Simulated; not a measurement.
# Br6Cs2Pt, PBE: a self-consistent calculation at fixed positions

Program: an electronic-structure code (development build), plane waves with its own PAW datasets. The cell is a known structure type with other elements put in, then strained and with its atoms displaced. It was generated, and needn't be a real material.

## Input

Lengths are in Å, energies in eV and positions fractional. Keys for the starting density, mixing and convergence are left out.

```yaml
crystal:
  lattice:
    - [-0.053617, 5.228989, 5.304247]
    - [5.248731, 0.038561, 5.212068]
    - [5.272664, 5.160743, 0.014629]
  atoms:
    - { symbol: Br, position: [0.740311, 0.184235, 0.260766] }
    - { symbol: Br, position: [0.216788, 0.784882, 0.27937] }
    - { symbol: Br, position: [0.245582, 0.747782, 0.824238] }
    - { symbol: Br, position: [0.781627, 0.256175, 0.761556] }
    - { symbol: Br, position: [0.249695, 0.219906, 0.789938] }
    - { symbol: Br, position: [0.71475, 0.794502, 0.232164] }
    - { symbol: Cs, position: [0.250813, 0.274965, 0.209697] }
    - { symbol: Cs, position: [0.767298, 0.694036, 0.745647] }
    - { symbol: Pt, position: [0.990085, 0.982695, 0.028606] }
kpoints:
  mp_grid: { grid: [3, 3, 3], shift: [0.0, 0.0, 0.5] }
magnetization:
  spin_polarized: false
scf:
  occupations: { method: fermi_dirac }
  lower_state_search: "off"
hamiltonian:
  pseudopotentials: { kind: paw }
  xc: pbe
basis:
  ecutwfc: 420
```

## Result

- Free energy: -40571.6188 eV per cell, -4507.9576 eV per atom (its zero depends on the PAW datasets)
- Energy extrapolated to zero smearing: -40571.6172 eV per cell
- Valence electrons: 78
- k-points at the start of the run: 14
- Spin: not polarised

Electrons near each atom are the smooth valence density's integral over a sphere (radii in Å: Br 1.40, Cs 1.40, Pt 1.40). The spheres may overlap, only waves up to 11 Å⁻¹ are summed, and the values aren't ionic charges.

| Atom | Electrons |
|---|---|
| Br 1 | 6.26 |
| Br 2 | 6.09 |
| Br 3 | 6.25 |
| Br 4 | 6.12 |
| Br 5 | 6.05 |
| Br 6 | 6.10 |
| Cs 7 | 6.72 |
| Cs 8 | 6.72 |
| Pt 9 | 17.19 |

Long-wave Fourier components of the smooth valence density, as its integral over the cell times exp(-iG·r), in electrons:

| h k l | d, Å | Re | Im |
|---|---|---|---|
| 1 0 0 | 6.130 | 17.2 | 0.77 |
| 1 1 1 | 6.048 | 21.3 | -0.16 |
| 0 0 1 | 6.023 | 20.4 | -3.20 |
| 0 1 0 | 5.988 | 18.0 | 1.56 |
| 0 1 1 | 5.287 | 14.0 | -7.21 |
| 1 1 0 | 5.250 | 12.7 | 2.70 |
| 1 0 1 | 5.175 | 12.6 | -3.27 |
| 1 0 -1 | 3.753 | 13.0 | -1.49 |
| 2 1 1 | 3.724 | 13.0 | 2.99 |
| 1 -1 0 | 3.708 | 12.7 | -0.39 |
| 1 2 1 | 3.698 | 13.4 | -0.32 |
| 1 1 2 | 3.688 | 14.4 | 4.43 |
| 0 1 -1 | 3.648 | 11.7 | 6.57 |
| 1 -1 -1 | 3.204 | 8.77 | 2.04 |

This state isn't known to be the ground state.
